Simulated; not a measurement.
# Mo4Se4S4Ga, a composed functional: a self-consistent calculation at fixed positions

Program: an electronic-structure code (development build), plane waves with its own PAW datasets. The cell is disordered. It was generated, and needn't be a real material.

## Input

Lengths are in Å, energies in eV and positions fractional. Keys for the starting density, mixing and convergence are left out.

```yaml
crystal:
  lattice:
    - [6.205302, -0.641414, 1.068027]
    - [-0.010419, 7.227492, -1.512882]
    - [-0.11736, -0.00531, 6.311445]
  atoms:
    - { symbol: Mo, position: [0.553869, 0.767629, 0.808887] }
    - { symbol: Mo, position: [0.124204, 0.185653, 0.000846] }
    - { symbol: Mo, position: [0.993804, 0.121594, 0.505715] }
    - { symbol: Mo, position: [0.708577, 0.456115, 0.134781] }
    - { symbol: Se, position: [0.130437, 0.548307, 0.872769] }
    - { symbol: Se, position: [0.388082, 0.38861, 0.511863] }
    - { symbol: Se, position: [0.544269, 0.145955, 0.726271] }
    - { symbol: Se, position: [0.680072, 0.060899, 0.177209] }
    - { symbol: S, position: [0.022602, 0.809794, 0.698191] }
    - { symbol: S, position: [0.43999, 0.827046, 0.409008] }
    - { symbol: S, position: [0.184206, 0.861272, 0.15307] }
    - { symbol: S, position: [0.789189, 0.452565, 0.668234] }
    - { symbol: Ga, position: [0.129585, 0.550703, 0.309311] }
kpoints:
  mp_grid: { grid: [3, 3, 3], shift: [0.0, 0.0, 0.5] }
magnetization:
  spin_polarized: false
scf:
  occupations: { method: fermi_dirac }
  lower_state_search: "off"
hamiltonian:
  pseudopotentials: { kind: paw }
  xc: { exchange: { rpbe: 0.71, pbe: 0.29 }, correlation: pbe }
basis:
  ecutwfc: 420
```

## Result

- Free energy: -49130.3656 eV per cell, -3779.2589 eV per atom (its zero depends on the PAW datasets)
- Energy extrapolated to zero smearing: -49130.0739 eV per cell
- Valence electrons: 157
- k-points at the start of the run: 14
- Spin: not polarised

Electrons near each atom are the smooth valence density's integral over a sphere (radii in Å: Mo 1.40, Se 1.40, S 1.32, Ga 1.40). The spheres may overlap, only waves up to 11 Å⁻¹ are summed, and the values aren't ionic charges.

| Atom | Electrons |
|---|---|
| Mo 1 | 12.08 |
| Mo 2 | 12.09 |
| Mo 3 | 12.10 |
| Mo 4 | 12.08 |
| Se 5 | 14.92 |
| Se 6 | 14.86 |
| Se 7 | 14.81 |
| Se 8 | 14.78 |
| S 9 | 5.11 |
| S 10 | 5.11 |
| S 11 | 5.19 |
| S 12 | 5.18 |
| Ga 13 | 11.80 |

Long-wave Fourier components of the smooth valence density, as its integral over the cell times exp(-iG·r), in electrons:

| h k l | d, Å | Re | Im |
|---|---|---|---|
| 0 1 0 | 7.184 | -8.03 | -17.8 |
| 1 0 0 | 6.221 | -3.49 | -6.00 |
| 0 0 1 | 6.128 | 2.53 | 6.53 |
| 0 1 -1 | 5.170 | 3.88 | 6.79 |
| 1 -1 0 | 4.975 | -15.4 | 15.8 |
| 1 0 1 | 4.671 | 12.0 | -3.08 |
| 1 1 0 | 4.471 | -3.12 | 19.4 |
| 1 -1 1 | 4.394 | -11.1 | 4.22 |
| 0 1 1 | 4.280 | -1.65 | 7.15 |
| 1 0 -1 | 4.113 | 2.15 | 16.7 |
| 1 1 -1 | 3.658 | -9.59 | -0.41 |
| 0 2 0 | 3.592 | 16.2 | -19.2 |
| 1 1 1 | 3.567 | -11.6 | -22.2 |
| 1 -1 -1 | 3.486 | -17.5 | -3.61 |

This state isn't known to be the ground state.
